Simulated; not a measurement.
# Au2Rb2I5Hg, r2SCAN: a self-consistent calculation at fixed positions

Program: an electronic-structure code (development build), plane waves with its own PAW datasets. The cell is a crystal's, with a point defect. It was generated, and needn't be a real material.

## Input

Lengths are in Å, energies in eV and positions fractional. Keys for the starting density, mixing and convergence are left out.

```yaml
crystal:
  lattice:
    - [3.287235, 3.698195, 5.793445]
    - [3.424628, -4.096964, 5.982922]
    - [8.619076, -0.151129, 0.037232]
  atoms:
    - { symbol: Au, position: [0.996739, 0.988398, 0.989227] }
    - { symbol: Au, position: [0.486773, 0.494292, 0.502741] }
    - { symbol: Rb, position: [0.728528, 0.717021, 0.763275] }
    - { symbol: Rb, position: [0.276347, 0.272802, 0.243457] }
    - { symbol: I, position: [0.257492, 0.789021, 0.197706] }
    - { symbol: I, position: [0.206797, 0.705542, 0.799233] }
    - { symbol: Hg, position: [0.725124, 0.205855, 0.83245] }
    - { symbol: I, position: [0.807474, 0.265393, 0.159731] }
    - { symbol: I, position: [0.732917, 0.712762, 0.364549] }
    - { symbol: I, position: [0.265839, 0.289171, 0.643671] }
kpoints:
  mp_grid: { grid: [3, 3, 3], shift: [0.5, 0.5, 0.0] }
magnetization:
  spin_polarized: false
scf:
  occupations: { method: fermi_dirac }
  lower_state_search: "off"
hamiltonian:
  pseudopotentials: { kind: paw }
  xc: r2scan
basis:
  ecutwfc: 500
```

## Result

- Free energy: -84357.1274 eV per cell, -8435.7127 eV per atom (its zero depends on the PAW datasets)
- Energy extrapolated to zero smearing: -84357.0849 eV per cell
- Valence electrons: 161
- k-points at the start of the run: 14
- Spin: not polarised

Electrons near each atom are the smooth valence density's integral over a sphere (radii in Å: Au 1.40, Rb 1.40, I 1.40, Hg 1.40). The spheres may overlap, only waves up to 11 Å⁻¹ are summed, and the values aren't ionic charges.

| Atom | Electrons |
|---|---|
| Au 1 | 17.99 |
| Au 2 | 17.82 |
| Rb 3 | 7.45 |
| Rb 4 | 7.45 |
| I 5 | 15.13 |
| I 6 | 15.09 |
| Hg 7 | 18.65 |
| I 8 | 15.12 |
| I 9 | 15.10 |
| I 10 | 15.17 |

Long-wave Fourier components of the smooth valence density, as its integral over the cell times exp(-iG·r), in electrons:

| h k l | d, Å | Re | Im |
|---|---|---|---|
| 0 0 1 | 7.470 | 8.19 | 4.90 |
| 0 1 0 | 6.636 | -6.87 | -2.48 |
| 1 1 1 | 6.425 | 14.0 | 3.10 |
| 1 0 0 | 6.348 | 0.58 | 1.17 |
| 1 1 0 | 5.869 | 47.5 | 7.64 |
| 0 1 1 | 5.868 | 49.2 | -7.47 |
| 1 0 1 | 5.626 | 41.5 | 6.98 |
| 0 1 -1 | 4.376 | 24.9 | -3.81 |
| 1 0 -1 | 4.308 | 28.6 | 8.59 |
| 1 1 2 | 4.254 | 5.50 | 0.62 |
| 1 2 1 | 4.007 | 17.0 | 0.41 |
| 1 -1 0 | 3.892 | 12.2 | 2.31 |
| 2 1 1 | 3.806 | 8.91 | 7.47 |
| 1 1 -1 | 3.788 | 55.1 | -1.61 |

This state isn't known to be the ground state.
